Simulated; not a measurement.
# Sn2Al2Sc3, a composed functional: a self-consistent calculation at fixed positions

Program: an electronic-structure code (development build), plane waves with its own PAW datasets. The cell is a known structure type with other elements put in, at an estimated volume. It was generated, and needn't be a real material.

## Input

Lengths are in Å, energies in eV and positions fractional. Keys for the starting density, mixing and convergence are left out.

```yaml
crystal:
  lattice:
    - [0.0, 0.0, 4.652366]
    - [4.201621, 0.0, 0.0]
    - [2.10081, 9.313671, -2.326183]
  atoms:
    - { symbol: Sn, position: [0.3584, 0.6416, 0.7168] }
    - { symbol: Sn, position: [0.6416, 0.3584, 0.2832] }
    - { symbol: Al, position: [0.4351, 0.0649, 0.8702] }
    - { symbol: Al, position: [0.5649, 0.9351, 0.1298] }
    - { symbol: Sc, position: [0.0, 0.5, 0.0] }
    - { symbol: Sc, position: [0.1832, 0.8168, 0.3664] }
    - { symbol: Sc, position: [0.8168, 0.1832, 0.6336] }
kpoints:
  mp_grid: { grid: [3, 3, 1], shift: [0, 0, 0] }
magnetization:
  spin_polarized: false
scf:
  occupations: { method: fermi_dirac }
hamiltonian:
  pseudopotentials: { kind: paw }
  xc: { preset: r2scan0, exx: 0.357 }
basis:
  ecutwfc: 500
```

## Result

The hybrid ran on the mesh above. Its free energy and density were then corrected to a 4×5×2 mesh, by adding the change that an r2SCAN run showed between the two meshes.

- Free energy: -19577.8703 eV per cell, -2796.8386 eV per atom (its zero depends on the PAW datasets)
- Valence electrons: 67
- k-points at the start of the run: 5
- Spin: not polarised

Electrons near each atom are the smooth valence density's integral over a sphere (radii in Å: Sn 1.40, Al 1.40, Sc 1.40). The spheres may overlap, only waves up to 11 Å⁻¹ are summed, and the values aren't ionic charges.

| Atom | Electrons |
|---|---|
| Sn 1 | 12.44 |
| Sn 2 | 12.44 |
| Al 3 | 2.24 |
| Al 4 | 2.24 |
| Sc 5 | 9.08 |
| Sc 6 | 9.12 |
| Sc 7 | 9.12 |

Long-wave Fourier components of the smooth valence density, as its integral over the cell times exp(-iG·r), in electrons:

| h k l | d, Å | Re | Im |
|---|---|---|---|
| 0 0 1 | 9.314 | -5.32 | 0.00 |
| 0 0 2 | 4.657 | -13.6 | 0.00 |
| 1 0 0 | 4.514 | -1.44 | 0.00 |
| 1 0 -1 | 4.514 | -1.46 | 0.00 |
| 0 1 0 | 4.099 | -11.9 | 0.00 |
| 0 1 1 | 4.099 | -11.9 | 0.00 |
| 1 0 1 | 3.723 | 9.92 | 0.00 |
| 1 0 -2 | 3.723 | 9.94 | 0.00 |
| 0 1 2 | 3.480 | -2.85 | 0.00 |
| 0 1 -1 | 3.480 | -2.85 | 0.00 |
| 1 1 0 | 3.118 | 22.1 | 0.00 |
| 1 -1 -1 | 3.118 | 22.2 | 0.00 |
| 0 0 3 | 3.105 | 25.6 | 0.00 |
| 1 1 1 | 2.957 | -18.0 | 0.00 |

This state isn't known to be the ground state.
